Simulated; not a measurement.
# Pd3Ti3Ge3CdS, r2SCAN +U: a self-consistent calculation at fixed positions

Program: an electronic-structure code (development build), plane waves with its own PAW datasets. The cell is a stack of two films. It was generated, and needn't be a real material.

## Input

Lengths are in Å, energies in eV and positions fractional. Keys for the starting density, mixing and convergence are left out.

```yaml
crystal:
  lattice:
    - [6.353754, -0.031181, 0.085478]
    - [-0.019615, 3.8727, -0.006021]
    - [0.120599, -0.013503, 8.585241]
  atoms:
    - { symbol: Pd, position: [0.573192, 0.641045, 0.08107], spin: 1.0 }
    - { symbol: Pd, position: [0.066206, 0.638268, 0.380127], spin: -1.0 }
    - { symbol: Pd, position: [0.464872, 0.624042, 0.551323], spin: 1.0 }
    - { symbol: Ti, position: [0.393839, 0.131276, 0.277287], spin: -1.0 }
    - { symbol: Ti, position: [0.888686, 0.103428, 0.186992], spin: 1.0 }
    - { symbol: Ti, position: [0.777612, 0.153852, 0.575053], spin: -1.0 }
    - { symbol: Ge, position: [0.215231, 0.616648, 0.139633], spin: 0.0 }
    - { symbol: Ge, position: [0.705676, 0.628584, 0.356928], spin: 0.0 }
    - { symbol: Ge, position: [0.213773, 0.130299, 0.56455], spin: 0.0 }
    - { symbol: Cd, position: [0.475151, 0.252053, 0.844014], spin: 0.0 }
    - { symbol: S, position: [0.699151, 0.747259, 0.826913], spin: 0.0 }
kpoints:
  mp_grid: { grid: [3, 5, 2], shift: [0.0, 0.5, 0.5] }
magnetization:
  spin_polarized: true
scf:
  occupations: { method: fermi_dirac }
hamiltonian:
  pseudopotentials: { kind: paw }
  xc: r2scan
  hubbard:
    projectors: all-electron-ortho-atomic
    sites: [{ species: Ti, l: d, u_eff: 1.87 }]
basis:
  ecutwfc: 500
```

## Result

- Free energy: -50550.6719 eV per cell, -4595.5156 eV per atom (its zero depends on the PAW datasets)
- Energy extrapolated to zero smearing: -50550.5909 eV per cell
- Valence electrons: 158
- k-points at the start of the run: 15
- Spin: collinear
- Total spin moment of the cell: about -0.8 μB

Electrons near each atom are the smooth valence density's integral over a sphere (radii in Å: Pd 1.40, Ti 1.40, Ge 1.40, Cd 1.40, S 1.32). The spheres may overlap, only waves up to 11 Å⁻¹ are summed, and the values aren't ionic charges. The spin moments are the program's own, from other spheres that don't overlap.

| Atom | Electrons | Spin moment, μB |
|---|---|---|
| Pd 1 | 17.66 | -0.03 |
| Pd 2 | 17.70 | 0.00 |
| Pd 3 | 17.65 | 0.02 |
| Ti 4 | 10.87 | -0.87 |
| Ti 5 | 10.69 | 1.30 |
| Ti 6 | 10.65 | -1.26 |
| Ge 7 | 13.51 | -0.02 |
| Ge 8 | 13.72 | 0.01 |
| Ge 9 | 13.07 | 0.03 |
| Cd 10 | 18.89 | 0.01 |
| S 11 | 5.52 | 0.03 |

Long-wave Fourier components of the smooth valence density, as its integral over the cell times exp(-iG·r), in electrons:

| h k l | d, Å | Re | Im |
|---|---|---|---|
| 0 0 1 | 8.583 | -20.1 | -25.6 |
| 1 0 0 | 6.352 | -31.1 | -3.05 |
| 1 0 1 | 5.174 | -15.5 | -14.8 |
| 1 0 -1 | 5.040 | -12.9 | 24.7 |
| 0 0 2 | 4.291 | 5.09 | -7.37 |
| 0 1 0 | 3.873 | -18.3 | 7.73 |
| 1 0 2 | 3.602 | -13.0 | -1.46 |
| 0 1 -1 | 3.534 | -27.3 | -13.7 |
| 0 1 1 | 3.526 | 23.1 | 10.0 |
| 1 0 -2 | 3.511 | 2.50 | -2.94 |
| 1 -1 0 | 3.321 | 17.5 | -1.68 |
| 1 1 0 | 3.292 | 6.21 | 2.83 |
| 2 0 0 | 3.176 | 7.10 | -7.66 |
| 1 -1 1 | 3.115 | 6.70 | 9.59 |

A later search on this cell and these settings reached a state 1.4 meV per atom lower, so the state above isn't the ground state.
